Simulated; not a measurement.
# Au4Tm4Si4, a composed functional: a self-consistent calculation at fixed positions

Program: an electronic-structure code (development build), plane waves with its own PAW datasets. The cell is a known structure type with other elements put in, then strained and with its atoms displaced. It was generated, and needn't be a real material.

## Input

Lengths are in Å, energies in eV and positions fractional. Keys for the starting density, mixing and convergence are left out.

```yaml
crystal:
  lattice:
    - [6.867745, -6.7e-05, 0.002514]
    - [-4.1e-05, 4.278099, 0.001573]
    - [0.002811, 0.002829, 7.687361]
  atoms:
    - { symbol: Au, position: [0.34585, 0.233266, 0.46235] }
    - { symbol: Au, position: [0.152317, 0.716813, 0.905329] }
    - { symbol: Au, position: [0.837109, 0.234969, 0.045472] }
    - { symbol: Au, position: [0.660082, 0.743639, 0.571561] }
    - { symbol: Tm, position: [0.006076, 0.191285, 0.709557] }
    - { symbol: Tm, position: [0.497652, 0.722608, 0.183987] }
    - { symbol: Tm, position: [0.478701, 0.187367, 0.809747] }
    - { symbol: Tm, position: [0.020297, 0.750272, 0.29245] }
    - { symbol: Si, position: [0.156462, 0.172931, 0.118757] }
    - { symbol: Si, position: [0.255708, 0.807581, 0.659279] }
    - { symbol: Si, position: [0.715934, 0.273156, 0.373989] }
    - { symbol: Si, position: [0.795976, 0.7569, 0.900597] }
kpoints:
  mp_grid: { grid: [3, 4, 3], shift: [0.0, 0.0, 0.0] }
magnetization:
  spin_polarized: false
scf:
  occupations: { method: fermi_dirac, width: 0.0256 }
  lower_state_search: "off"
hamiltonian:
  pseudopotentials: { kind: paw }
  xc:
    exchange: { pbe: { weight: 1.0, kappa: 0.745, mu: 0.227 } }
    correlation: pbe
basis:
  ecutwfc: 420
```

## Result

- Free energy: -106861.0886 eV per cell, -8905.0907 eV per atom (its zero depends on the PAW datasets)
- Energy extrapolated to zero smearing: -106861.0193 eV per cell
- Valence electrons: 184
- k-points at the start of the run: 19
- Spin: not polarised

Electrons near each atom are the smooth valence density's integral over a sphere (radii in Å: Au 1.40, Tm 1.40, Si 1.40). The spheres may overlap, only waves up to 11 Å⁻¹ are summed, and the values aren't ionic charges.

| Atom | Electrons |
|---|---|
| Au 1 | 17.99 |
| Au 2 | 18.45 |
| Au 3 | 18.30 |
| Au 4 | 17.93 |
| Tm 5 | 21.23 |
| Tm 6 | 20.92 |
| Tm 7 | 21.09 |
| Tm 8 | 21.06 |
| Si 9 | 3.74 |
| Si 10 | 4.38 |
| Si 11 | 3.38 |
| Si 12 | 3.75 |

Long-wave Fourier components of the smooth valence density, as its integral over the cell times exp(-iG·r), in electrons:

| h k l | d, Å | Re | Im |
|---|---|---|---|
| 0 0 1 | 7.687 | 4.89 | 8.93 |
| 1 0 0 | 6.868 | 1.80 | -5.30 |
| 1 0 1 | 5.123 | 12.6 | 3.76 |
| 1 0 -1 | 5.120 | 5.05 | 1.71 |
| 0 1 0 | 4.278 | 11.7 | 2.32 |
| 0 0 2 | 3.844 | -18.2 | 0.26 |
| 0 1 1 | 3.739 | 36.7 | 13.0 |
| 0 1 -1 | 3.737 | -40.4 | -12.9 |
| 1 -1 0 | 3.631 | 2.03 | -1.62 |
| 1 1 0 | 3.631 | 1.50 | -0.14 |
| 2 0 0 | 3.434 | 41.3 | -2.07 |
| 1 0 2 | 3.355 | 17.9 | 13.8 |
| 1 0 -2 | 3.353 | -33.3 | 1.94 |
| 1 1 1 | 3.285 | 31.3 | -7.05 |

This state isn't known to be the ground state.
